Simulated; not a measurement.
# Cd2Tm2, r2SCAN: a self-consistent calculation at fixed positions

Program: an electronic-structure code (development build), plane waves with its own PAW datasets. The cell matches entry 1524774 of the Crystallography Open Database, at 1.048 times its volume per atom.

## Input

Lengths are in Å, energies in eV and positions fractional. Keys for the starting density, mixing and convergence are left out.

```yaml
crystal:
  lattice:
    - [3.7021921, 0.0, 3.7021921]
    - [0.0, 3.7021921, 0.0]
    - [3.7021921, 0.0, -3.7021921]
  atoms:
    - { symbol: Cd, position: [0.0, 0.0, 0.0] }
    - { symbol: Cd, position: [0.5, 0.0, 0.5] }
    - { symbol: Tm, position: [0.0, 0.5, 0.5], spin: 2.0 }
    - { symbol: Tm, position: [0.5, 0.5, 0.0], spin: -2.0 }
kpoints:
  mp_grid: { grid: [4, 5, 4], shift: [0.0, 0.0, 0.0] }
magnetization:
  spin_polarized: true
scf:
  occupations: { method: fermi_dirac }
hamiltonian:
  pseudopotentials: { kind: paw }
  xc: r2scan
basis:
  ecutwfc: 500
```

## Result

- Free energy: -42383.8362 eV per cell, -10595.9590 eV per atom (its zero depends on the PAW datasets)
- Energy extrapolated to zero smearing: -42383.7394 eV per cell
- Valence electrons: 86
- k-points at the start of the run: 42 (the crystal's symmetry wasn't imposed)
- Spin: collinear
- Total spin moment of the cell: about 0.0 μB

Electrons near each atom are the smooth valence density's integral over a sphere (radii in Å: Cd 1.40, Tm 1.40). The spheres may overlap, only waves up to 11 Å⁻¹ are summed, and the values aren't ionic charges. The spin moments are the program's own, from other spheres that don't overlap.

| Atom | Electrons | Spin moment, μB |
|---|---|---|
| Cd 1 | 18.89 | 0.00 |
| Cd 2 | 18.89 | 0.00 |
| Tm 3 | 20.81 | 1.52 |
| Tm 4 | 20.81 | -1.52 |

Long-wave Fourier components of the smooth valence density, as its integral over the cell times exp(-iG·r), in electrons:

| h k l | d, Å | Re | Im |
|---|---|---|---|
| 0 1 0 | 3.702 | -4.34 | 0.00 |
| 1 0 1 | 3.702 | -4.35 | 0.00 |
| 1 0 -1 | 3.702 | -4.34 | 0.00 |
| 0 0 2 | 2.618 | 53.1 | 0.00 |
| 1 1 1 | 2.618 | 53.1 | 0.00 |
| 1 1 -1 | 2.618 | 53.1 | 0.00 |
| 1 -1 1 | 2.618 | 53.1 | 0.00 |
| 1 -1 -1 | 2.618 | 53.1 | 0.00 |
| 2 0 0 | 2.618 | 53.1 | 0.00 |
| 0 1 2 | 2.138 | -5.07 | 0.00 |
| 0 1 -2 | 2.138 | -5.11 | 0.00 |
| 2 1 0 | 2.138 | -5.07 | 0.00 |
| 2 -1 0 | 2.138 | -5.11 | 0.00 |
| 0 2 0 | 1.851 | 38.2 | 0.00 |

This state isn't known to be the ground state. An open f shell has many self-consistent states, and a run often ends in a higher one.
